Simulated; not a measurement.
# O3Cu2Sr, r2SCAN +U: a self-consistent calculation at fixed positions

Program: an electronic-structure code (development build), plane waves with its own PAW datasets. The cell is strained, with displaced atoms. It was generated, and needn't be a real material.

## Input

Lengths are in Å, energies in eV and positions fractional. Keys for the starting density, mixing and convergence are left out.

```yaml
crystal:
  lattice:
    - [3.866475, -0.105456, -0.058437]
    - [2.088323, -6.05567, -0.022198]
    - [0.051916, 0.004241, -3.485134]
  atoms:
    - { symbol: O, position: [0.495704, 0.980236, 0.011941], spin: 0.0 }
    - { symbol: Cu, position: [0.308963, 0.330747, 0.023599], spin: 1.0 }
    - { symbol: Cu, position: [0.653255, 0.675231, 0.991291], spin: -1.0 }
    - { symbol: O, position: [0.172306, 0.650363, 0.014822], spin: 0.0 }
    - { symbol: O, position: [0.848346, 0.328395, 0.984663], spin: 0.0 }
    - { symbol: Sr, position: [0.011977, 0.986079, 0.528814], spin: 0.0 }
kpoints:
  mp_grid: { grid: [5, 3, 5], shift: [0.0, 0.5, 0.0] }
magnetization:
  spin_polarized: true
scf:
  occupations: { method: fermi_dirac }
hamiltonian:
  pseudopotentials: { kind: paw }
  xc: r2scan
  hubbard:
    projectors: all-electron-ortho-atomic
    sites: [{ species: Cu, l: d, u_eff: 2.93 }]
basis:
  ecutwfc: 500
```

## Result

- Free energy: -18522.9671 eV per cell, -3087.1612 eV per atom (its zero depends on the PAW datasets)
- Energy extrapolated to zero smearing: -18522.9609 eV per cell
- Valence electrons: 66
- k-points at the start of the run: 38
- Spin: collinear
- Total spin moment of the cell: about 0.0 μB

Electrons near each atom are the smooth valence density's integral over a sphere (radii in Å: O 0.95, Cu 1.40, Sr 1.40). The spheres may overlap, only waves up to 11 Å⁻¹ are summed, and the values aren't ionic charges. The spin moments are the program's own, from other spheres that don't overlap.

| Atom | Electrons | Spin moment, μB |
|---|---|---|
| O 1 | 5.73 | -0.01 |
| Cu 2 | 19.04 | 0.63 |
| Cu 3 | 19.14 | -0.62 |
| O 4 | 5.72 | -0.02 |
| O 5 | 5.71 | 0.04 |
| Sr 6 | 8.10 | 0.00 |

Long-wave Fourier components of the smooth valence density, as its integral over the cell times exp(-iG·r), in electrons:

| h k l | d, Å | Re | Im |
|---|---|---|---|
| 0 1 0 | 5.997 | -8.93 | 1.29 |
| 1 1 0 | 3.734 | -12.1 | -2.46 |
| 1 0 0 | 3.620 | -8.53 | -2.62 |
| 0 0 1 | 3.484 | 39.8 | -0.79 |
| 0 1 -1 | 3.017 | -16.4 | -1.00 |
| 0 1 1 | 3.008 | -20.1 | 1.43 |
| 0 2 0 | 2.998 | -11.0 | 2.04 |
| 1 2 0 | 2.854 | 19.3 | 0.91 |
| 1 -1 0 | 2.706 | 18.7 | 4.67 |
| 1 1 1 | 2.584 | -16.2 | -0.33 |
| 1 0 1 | 2.548 | -18.9 | -0.16 |
| 1 1 -1 | 2.512 | -21.4 | -4.06 |
| 1 0 -1 | 2.474 | -12.5 | -2.71 |
| 0 2 -1 | 2.277 | -18.0 | -0.43 |

This state isn't known to be the ground state.
